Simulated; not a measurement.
# Ba2Ti2O6, PBE: a self-consistent calculation at fixed positions

Program: an electronic-structure code (development build), plane waves with its own PAW datasets. The cell is strained, with displaced atoms. It was generated, and needn't be a real material.

## Input

Lengths are in Å, energies in eV and positions fractional. Keys for the starting density, mixing and convergence are left out.

```yaml
crystal:
  lattice:
    - [4.055107, -0.035022, 0.009241]
    - [-0.044173, 3.990075, -4.021208]
    - [-0.004928, 4.110187, 4.120671]
  atoms:
    - { symbol: Ba, position: [0.001912, 0.990151, 0.009087] }
    - { symbol: Ba, position: [0.013978, 0.511295, 0.477617] }
    - { symbol: Ti, position: [0.495191, 0.973457, 0.49212] }
    - { symbol: Ti, position: [0.51196, 0.51185, 0.98087] }
    - { symbol: O, position: [0.529297, 0.744444, 0.755523] }
    - { symbol: O, position: [0.525627, 0.268501, 0.266567] }
    - { symbol: O, position: [0.003906, 0.019318, 0.511388] }
    - { symbol: O, position: [0.019588, 0.494658, 0.00941] }
    - { symbol: O, position: [0.497315, 0.765609, 0.253996] }
    - { symbol: O, position: [0.494788, 0.246648, 0.773109] }
kpoints:
  mp_grid: { grid: [5, 3, 3], shift: [0.5, 0.0, 0.5] }
magnetization:
  spin_polarized: false
scf:
  occupations: { method: fermi_dirac }
  lower_state_search: "off"
hamiltonian:
  pseudopotentials: { kind: paw }
  xc: pbe
basis:
  ecutwfc: 420
```

## Result

- Free energy: -20318.3946 eV per cell, -2031.8395 eV per atom (its zero depends on the PAW datasets)
- Energy extrapolated to zero smearing: -20318.3946 eV per cell
- Valence electrons: 80
- k-points at the start of the run: 23
- Spin: not polarised

Electrons near each atom are the smooth valence density's integral over a sphere (radii in Å: Ba 1.40, Ti 1.40, O 0.95). The spheres may overlap, only waves up to 11 Å⁻¹ are summed, and the values aren't ionic charges.

| Atom | Electrons |
|---|---|
| Ba 1 | 7.43 |
| Ba 2 | 7.44 |
| Ti 3 | 11.61 |
| Ti 4 | 11.67 |
| O 5 | 5.73 |
| O 6 | 5.63 |
| O 7 | 5.66 |
| O 8 | 5.68 |
| O 9 | 5.74 |
| O 10 | 5.64 |

Long-wave Fourier components of the smooth valence density, as its integral over the cell times exp(-iG·r), in electrons:

| h k l | d, Å | Re | Im |
|---|---|---|---|
| 0 0 1 | 5.820 | 0.30 | -0.69 |
| 0 1 0 | 5.664 | -0.35 | 2.33 |
| 0 1 -1 | 4.070 | -16.9 | -0.23 |
| 1 0 0 | 4.055 | -16.9 | 0.61 |
| 0 1 1 | 4.049 | -16.8 | -0.92 |
| 1 0 -1 | 3.335 | 0.04 | 1.81 |
| 1 -1 0 | 3.321 | 0.43 | 1.80 |
| 1 0 1 | 3.318 | -0.36 | -0.66 |
| 1 1 0 | 3.273 | 0.04 | -2.09 |
| 0 0 2 | 2.910 | 11.4 | 4.54 |
| 1 -1 -1 | 2.886 | 11.3 | -4.88 |
| 1 -1 1 | 2.883 | 11.5 | 2.64 |
| 1 1 -1 | 2.862 | 10.8 | 0.92 |
| 1 1 1 | 2.844 | 10.8 | 1.48 |

This state isn't known to be the ground state.
